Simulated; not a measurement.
# Mn2Cr4O8, PBE: a self-consistent calculation at fixed positions

Program: an electronic-structure code (development build), plane waves with its own PAW datasets. The cell is strained, with displaced atoms. It was generated, and needn't be a real material.

## Input

Lengths are in Å, energies in eV and positions fractional. Keys for the starting density, mixing and convergence are left out.

```yaml
crystal:
  lattice:
    - [0.039021, 4.237416, 4.186521]
    - [4.229153, 0.01918, 4.206362]
    - [4.181485, 4.209589, 0.066847]
  atoms:
    - { symbol: Mn, position: [0.961702, 0.017186, 0.994084] }
    - { symbol: Mn, position: [0.235024, 0.240721, 0.296218] }
    - { symbol: Cr, position: [0.622663, 0.654226, 0.608738] }
    - { symbol: Cr, position: [0.128892, 0.607195, 0.622735] }
    - { symbol: Cr, position: [0.667668, 0.572631, 0.146757] }
    - { symbol: Cr, position: [0.593159, 0.153962, 0.605444] }
    - { symbol: O, position: [0.428634, 0.401479, 0.376421] }
    - { symbol: O, position: [0.408207, 0.886805, 0.858576] }
    - { symbol: O, position: [0.389795, 0.406228, 0.805442] }
    - { symbol: O, position: [0.85275, 0.417159, 0.81392] }
    - { symbol: O, position: [0.866642, 0.359192, 0.388101] }
    - { symbol: O, position: [0.848353, 0.874795, 0.862292] }
    - { symbol: O, position: [0.34323, 0.872088, 0.4163] }
    - { symbol: O, position: [0.850999, 0.856095, 0.433158] }
kpoints:
  mp_grid: { grid: [4, 4, 4], shift: [0.5, 0.5, 0.0] }
magnetization:
  spin_polarized: false
scf:
  occupations: { method: fermi_dirac }
  lower_state_search: "off"
hamiltonian:
  pseudopotentials: { kind: paw }
  xc: pbe
basis:
  ecutwfc: 420
```

## Result

- Free energy: -25843.1495 eV per cell, -1845.9393 eV per atom (its zero depends on the PAW datasets)
- Energy extrapolated to zero smearing: -25842.7643 eV per cell
- Valence electrons: 134
- k-points at the start of the run: 32
- Spin: not polarised

Electrons near each atom are the smooth valence density's integral over a sphere (radii in Å: Mn 1.40, Cr 1.40, O 0.95). The spheres may overlap, only waves up to 11 Å⁻¹ are summed, and the values aren't ionic charges.

| Atom | Electrons |
|---|---|
| Mn 1 | 14.64 |
| Mn 2 | 15.11 |
| Cr 3 | 14.50 |
| Cr 4 | 14.27 |
| Cr 5 | 14.41 |
| Cr 6 | 14.95 |
| O 7 | 5.97 |
| O 8 | 5.65 |
| O 9 | 5.72 |
| O 10 | 5.75 |
| O 11 | 5.79 |
| O 12 | 5.67 |
| O 13 | 5.71 |
| O 14 | 5.77 |

Long-wave Fourier components of the smooth valence density, as the integral over the cell of the density times exp(-iG·r), in electrons:

| h k l | d, Å | Re | Im |
|---|---|---|---|
| 1 1 1 | 4.883 | -4.30 | -6.53 |
| 0 1 0 | 4.854 | -8.08 | 0.86 |
| 1 0 0 | 4.823 | -5.58 | 10.4 |
| 0 0 1 | 4.780 | -17.0 | 7.86 |
| 1 0 1 | 4.214 | 7.23 | 4.76 |
| 0 1 1 | 4.185 | -1.08 | 2.22 |
| 1 1 0 | 4.162 | -0.79 | -0.87 |
| 1 2 1 | 2.982 | 21.4 | 8.21 |
| 2 1 1 | 2.978 | 20.5 | 9.04 |
| 1 -1 0 | 2.973 | 19.3 | -2.91 |
| 1 1 2 | 2.966 | 20.0 | 4.29 |
| 0 1 -1 | 2.945 | 22.9 | -0.04 |
| 1 0 -1 | 2.921 | 19.9 | 8.01 |
| 2 1 2 | 2.548 | 9.08 | -20.6 |

This state isn't known to be the ground state. Spin polarisation was switched off, and a magnetic state may lie much lower.
